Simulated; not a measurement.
# MgCl5, r2SCAN: a self-consistent calculation at fixed positions

Program: an electronic-structure code (development build), plane waves with its own PAW datasets. The system is an isolated atom, molecule or cluster in a periodic box.

## Input

Lengths are in Å, energies in eV and positions fractional. Keys for the starting density, mixing and convergence are left out.

```yaml
crystal:
  lattice:
    - [14.888893, 0.0, 0.0]
    - [0.0, 14.888893, 0.0]
    - [0.0, 0.0, 14.888893]
  atoms:
    - { symbol: Mg, position: [0.5, 0.5, 0.5] }
    - { symbol: Cl, position: [0.654121447, 0.5, 0.5] }
    - { symbol: Cl, position: [0.422939277, 0.633473088, 0.5] }
    - { symbol: Cl, position: [0.422939277, 0.366526912, 0.5] }
    - { symbol: Cl, position: [0.5, 0.5, 0.654121447] }
    - { symbol: Cl, position: [0.5, 0.5, 0.345878553] }
kpoints:
  mp_grid: { grid: [1, 1, 1], shift: [0.0, 0.0, 0.0] }
magnetization:
  spin_polarized: true
scf:
  occupations: { method: fermi_dirac }
hamiltonian:
  pseudopotentials: { kind: paw }
  xc: r2scan
basis:
  ecutwfc: 500
```

## Result

- Free energy: -7346.7498 eV per cell, -1224.4583 eV per atom (its zero depends on the PAW datasets)
- Energy extrapolated to zero smearing: -7346.6853 eV per cell
- Valence electrons: 45
- k-points at the start of the run: 1
- Spin: collinear
- Total spin moment of the cell: about 3.0 μB

Electrons near each atom are the smooth valence density's integral over a sphere (radii in Å: Mg 1.40, Cl 1.28). The spheres may overlap, only waves up to 11 Å⁻¹ are summed, and the values aren't ionic charges. The spin moments are the program's own, from other spheres that don't overlap.

| Atom | Electrons | Spin moment, μB |
|---|---|---|
| Mg 1 | 9.56 | -0.01 |
| Cl 2 | 6.03 | 0.45 |
| Cl 3 | 6.03 | 0.45 |
| Cl 4 | 6.03 | 0.45 |
| Cl 5 | 6.05 | 0.43 |
| Cl 6 | 6.05 | 0.43 |

Long-wave Fourier components of the smooth valence density, as its integral over the cell times exp(-iG·r), in electrons:

| h k l | d, Å | Re | Im |
|---|---|---|---|
| 0 0 1 | 14.889 | -37.8 | 0.00 |
| 0 1 0 | 14.889 | -39.2 | 0.00 |
| 1 0 0 | 14.889 | -39.2 | -0.73 |
| 0 1 1 | 10.528 | 32.4 | 0.00 |
| 0 1 -1 | 10.528 | 32.4 | 0.00 |
| 1 0 1 | 10.528 | 32.4 | 0.71 |
| 1 0 -1 | 10.528 | 32.4 | 0.71 |
| 1 1 0 | 10.528 | 34.3 | -1.33 |
| 1 -1 0 | 10.528 | 34.3 | -1.33 |
| 1 1 1 | 8.596 | -27.8 | 1.29 |
| 1 1 -1 | 8.596 | -27.8 | 1.29 |
| 1 -1 1 | 8.596 | -27.8 | 1.29 |
| 1 -1 -1 | 8.596 | -27.8 | 1.29 |
| 0 0 2 | 7.444 | 23.4 | 0.00 |

This state isn't known to be the ground state.
